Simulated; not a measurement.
# As2Fe2O6, r2SCAN: a self-consistent calculation at fixed positions

Program: an electronic-structure code (development build), plane waves with its own PAW datasets. The cell is a known structure type with other elements put in, at an estimated volume, with no exact symmetry. It was generated, and needn't be a real material.

## Input

Lengths are in Å, energies in eV and positions fractional. Keys for the starting density, mixing and convergence are left out.

```yaml
crystal:
  lattice:
    - [5.33768567, 0.0, 0.0]
    - [-4.772e-05, 3.15800056, -4.36479688]
    - [-2.66874689, 1.5225839, 4.36479688]
  atoms:
    - { symbol: As, position: [0.0863, 0.54186, 0.73753] }
    - { symbol: As, position: [0.5868, 0.0422, 0.7379] }
    - { symbol: Fe, position: [0.3075, 0.2047, 0.1768] }
    - { symbol: Fe, position: [0.8055, 0.7033, 0.179] }
    - { symbol: O, position: [0.016, 0.408, 0.206] }
    - { symbol: O, position: [0.464, 0.393, 0.041] }
    - { symbol: O, position: [0.529, 0.903, 0.064] }
    - { symbol: O, position: [0.633, 0.4, 0.663] }
    - { symbol: O, position: [0.984, 0.888, 0.652] }
    - { symbol: O, position: [0.116, 0.885, 0.204] }
kpoints:
  mp_grid: { grid: [4, 4, 5], shift: [0.5, 0.0, 0.5] }
magnetization:
  spin_polarized: false
scf:
  occupations: { method: gaussian, width: 0.0398 }
  lower_state_search: "off"
hamiltonian:
  pseudopotentials: { kind: paw }
  xc: r2scan
basis:
  ecutwfc: 500
```

## Result

- Free energy: -22105.1865 eV per cell, -2210.5186 eV per atom (its zero depends on the PAW datasets)
- Energy extrapolated to zero smearing: -22105.1837 eV per cell
- Valence electrons: 98
- k-points at the start of the run: 40
- Spin: not polarised

Electrons near each atom are the smooth valence density's integral over a sphere (radii in Å: As 1.40, Fe 1.40, O 0.95). The spheres may overlap, only waves up to 11 Å⁻¹ are summed, and the values aren't ionic charges.

| Atom | Electrons |
|---|---|
| As 1 | 13.64 |
| As 2 | 13.60 |
| Fe 3 | 16.39 |
| Fe 4 | 16.92 |
| O 5 | 5.66 |
| O 6 | 5.66 |
| O 7 | 5.66 |
| O 8 | 5.65 |
| O 9 | 5.68 |
| O 10 | 5.66 |

Long-wave Fourier components of the smooth valence density, as its integral over the cell times exp(-iG·r), in electrons:

| h k l | d, Å | Re | Im |
|---|---|---|---|
| 0 1 0 | 4.419 | -0.62 | 0.58 |
| 1 0 0 | 4.365 | 0.43 | 0.26 |
| 1 0 -1 | 4.365 | -1.04 | 0.21 |
| 0 1 -1 | 4.365 | -0.99 | -0.30 |
| 0 0 1 | 3.792 | 16.0 | -4.94 |
| 1 -1 0 | 3.792 | 1.10 | -17.2 |
| 1 1 -1 | 3.792 | 3.32 | -15.5 |
| 1 1 0 | 2.694 | -27.7 | 16.3 |
| 1 -1 -1 | 2.694 | 18.7 | 24.9 |
| 0 2 -1 | 2.693 | -9.38 | -29.7 |
| 1 -1 1 | 2.669 | -5.03 | -28.7 |
| 1 1 -2 | 2.669 | 17.4 | -24.6 |
| 2 0 -1 | 2.669 | -28.0 | -11.1 |
| 0 1 1 | 2.300 | 0.44 | -0.80 |

This state isn't known to be the ground state.
